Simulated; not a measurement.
# In2Sb4S8Br2, r2SCAN: a self-consistent calculation at fixed positions

Program: an electronic-structure code (development build), plane waves with its own PAW datasets. The cell matches entry 4001460 of the Crystallography Open Database, at 1.012 times its volume per atom.

## Input

Lengths are in Å, energies in eV and positions fractional. Keys for the starting density, mixing and convergence are left out.

```yaml
crystal:
  lattice:
    - [0.0, 3.882084, 0.0]
    - [10.127852, -1.941042, 0.0]
    - [-4.429712, 1.941042, -10.22494]
  atoms:
    - { symbol: In, position: [0.33668, 0.10714, 0.43378] }
    - { symbol: In, position: [0.66332, 0.89286, 0.56622] }
    - { symbol: Sb, position: [0.04659, 0.31008, 0.2169] }
    - { symbol: Sb, position: [0.95341, 0.68992, 0.7831] }
    - { symbol: Sb, position: [0.70494, 0.31292, 0.90304] }
    - { symbol: Sb, position: [0.29506, 0.68708, 0.09696] }
    - { symbol: S, position: [0.2123, 0.0764, 0.6518] }
    - { symbol: S, position: [0.7877, 0.9236, 0.3482] }
    - { symbol: S, position: [0.3195, 0.5075, 0.8685] }
    - { symbol: S, position: [0.6805, 0.4925, 0.1315] }
    - { symbol: S, position: [0.1013, 0.1779, 0.9753] }
    - { symbol: S, position: [0.8987, 0.8221, 0.0247] }
    - { symbol: S, position: [0.4634, 0.139, 0.2122] }
    - { symbol: S, position: [0.5366, 0.861, 0.7878] }
    - { symbol: Br, position: [0.89602, 0.32676, 0.53472] }
    - { symbol: Br, position: [0.10398, 0.67324, 0.46528] }
kpoints:
  mp_grid: { grid: [5, 2, 2], shift: [0.5, 0.0, 0.5] }
magnetization:
  spin_polarized: false
scf:
  occupations: { method: fermi_dirac, width: 0.0485 }
  lower_state_search: "off"
hamiltonian:
  pseudopotentials: { kind: paw }
  xc: r2scan
basis:
  ecutwfc: 500
```

## Result

- Free energy: -50060.8727 eV per cell, -3128.8045 eV per atom (its zero depends on the PAW datasets)
- Energy extrapolated to zero smearing: -50060.8727 eV per cell
- Valence electrons: 148
- k-points at the start of the run: 10
- Spin: not polarised

Electrons near each atom are the smooth valence density's integral over a sphere (radii in Å: In 1.40, Sb 1.40, S 1.32, Br 1.40). The spheres may overlap, only waves up to 11 Å⁻¹ are summed, and the values aren't ionic charges.

| Atom | Electrons |
|---|---|
| In 1 | 11.35 |
| In 2 | 11.35 |
| Sb 3 | 12.91 |
| Sb 4 | 12.91 |
| Sb 5 | 12.89 |
| Sb 6 | 12.89 |
| S 7 | 5.34 |
| S 8 | 5.34 |
| S 9 | 5.31 |
| S 10 | 5.31 |
| S 11 | 5.30 |
| S 12 | 5.30 |
| S 13 | 5.29 |
| S 14 | 5.29 |
| Br 15 | 6.09 |
| Br 16 | 6.09 |

Long-wave Fourier components of the smooth valence density, as its integral over the cell times exp(-iG·r), in electrons:

| h k l | d, Å | Re | Im |
|---|---|---|---|
| 0 0 1 | 10.225 | 8.65 | 0.00 |
| 0 1 0 | 9.293 | 2.64 | 0.00 |
| 0 1 -1 | 8.847 | -11.9 | 0.00 |
| 0 1 1 | 5.821 | -41.5 | 0.00 |
| 0 1 -2 | 5.496 | -4.22 | 0.00 |
| 0 0 2 | 5.112 | 6.56 | 0.00 |
| 0 2 -1 | 5.054 | -14.0 | 0.00 |
| 0 2 0 | 4.647 | -27.1 | 0.00 |
| 0 2 -2 | 4.423 | 0.83 | 0.00 |
| 0 1 2 | 3.876 | 19.0 | 0.00 |
| 1 0 0 | 3.792 | 8.71 | 0.00 |
| 1 -1 1 | 3.792 | 8.71 | 0.00 |
| 0 1 -3 | 3.712 | -18.6 | 0.00 |
| 0 2 1 | 3.711 | -19.6 | 0.00 |

This state isn't known to be the ground state.
